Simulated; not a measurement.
# Pb2W4, r2SCAN +U: a self-consistent calculation at fixed positions

Program: an electronic-structure code (development build), plane waves with its own PAW datasets. The cell is a known structure type with other elements put in, at an estimated volume. It was generated, and needn't be a real material.

## Input

Lengths are in Å, energies in eV and positions fractional. Keys for the starting density, mixing and convergence are left out.

```yaml
crystal:
  lattice:
    - [3.73402925, 0.0, 0.0]
    - [-1.86701462, 3.23376571, 0.0]
    - [-1.86701462, 1.07791889, 11.43725749]
  atoms:
    - { symbol: Pb, position: [0.0, 0.0, 0.0] }
    - { symbol: Pb, position: [0.5, 0.5, 0.5] }
    - { symbol: W, position: [0.123, 0.877, 0.369] }
    - { symbol: W, position: [0.877, 0.123, 0.631] }
    - { symbol: W, position: [0.289, 0.711, 0.867] }
    - { symbol: W, position: [0.711, 0.289, 0.133] }
kpoints:
  mp_grid: { grid: [6, 6, 2], shift: [0.0, 0.0, 0.5] }
magnetization:
  spin_polarized: false
scf:
  occupations: { method: fermi_dirac, width: 0.0447 }
  lower_state_search: "off"
hamiltonian:
  pseudopotentials: { kind: paw }
  xc: r2scan
  hubbard:
    projectors: all-electron-ortho-atomic
    sites: [{ species: W, l: d, u: 4.63, j: 0.67 }]
basis:
  ecutwfc: 500
```

## Result

- Free energy: -65394.4121 eV per cell, -10899.0687 eV per atom (its zero depends on the PAW datasets)
- Energy extrapolated to zero smearing: -65394.3981 eV per cell
- Valence electrons: 84
- k-points at the start of the run: 21
- Spin: not polarised

Electrons near each atom are the smooth valence density's integral over a sphere (radii in Å: Pb 1.40, W 1.40). The spheres may overlap, only waves up to 11 Å⁻¹ are summed, and the values aren't ionic charges.

| Atom | Electrons |
|---|---|
| Pb 1 | 12.76 |
| Pb 2 | 12.80 |
| W 3 | 12.18 |
| W 4 | 12.18 |
| W 5 | 12.16 |
| W 6 | 12.16 |

Eigenvalues of the Hubbard occupation matrices (for one spin):

- W 3 5d: 0.23 0.40 0.40 0.74 0.75
- W 4 5d: 0.23 0.40 0.40 0.74 0.75
- W 5 5d: 0.24 0.35 0.40 0.76 0.77
- W 6 5d: 0.24 0.35 0.40 0.76 0.77

Long-wave Fourier components of the smooth valence density, as its integral over the cell times exp(-iG·r), in electrons:

| h k l | d, Å | Re | Im |
|---|---|---|---|
| 0 0 1 | 11.437 | -0.25 | 0.00 |
| 0 0 2 | 5.719 | 18.8 | 0.00 |
| 0 0 3 | 3.812 | -0.46 | 0.00 |
| 1 0 0 | 3.220 | 7.36 | 0.00 |
| 1 -1 -1 | 3.220 | 7.36 | 0.00 |
| 0 1 0 | 3.220 | 7.36 | 0.00 |
| 1 0 -1 | 3.178 | 2.68 | 0.00 |
| 1 -1 0 | 3.178 | 2.68 | 0.00 |
| 0 1 1 | 3.178 | 2.68 | 0.00 |
| 0 1 -1 | 3.026 | 8.60 | 0.00 |
| 1 0 1 | 3.026 | 8.60 | 0.00 |
| 1 -1 -2 | 3.026 | 8.61 | 0.00 |
| 1 0 -2 | 2.925 | -23.8 | 0.00 |
| 1 -1 1 | 2.925 | -23.8 | 0.00 |

A later search on this cell and these settings reached a lower state, so the state above isn't the ground state.
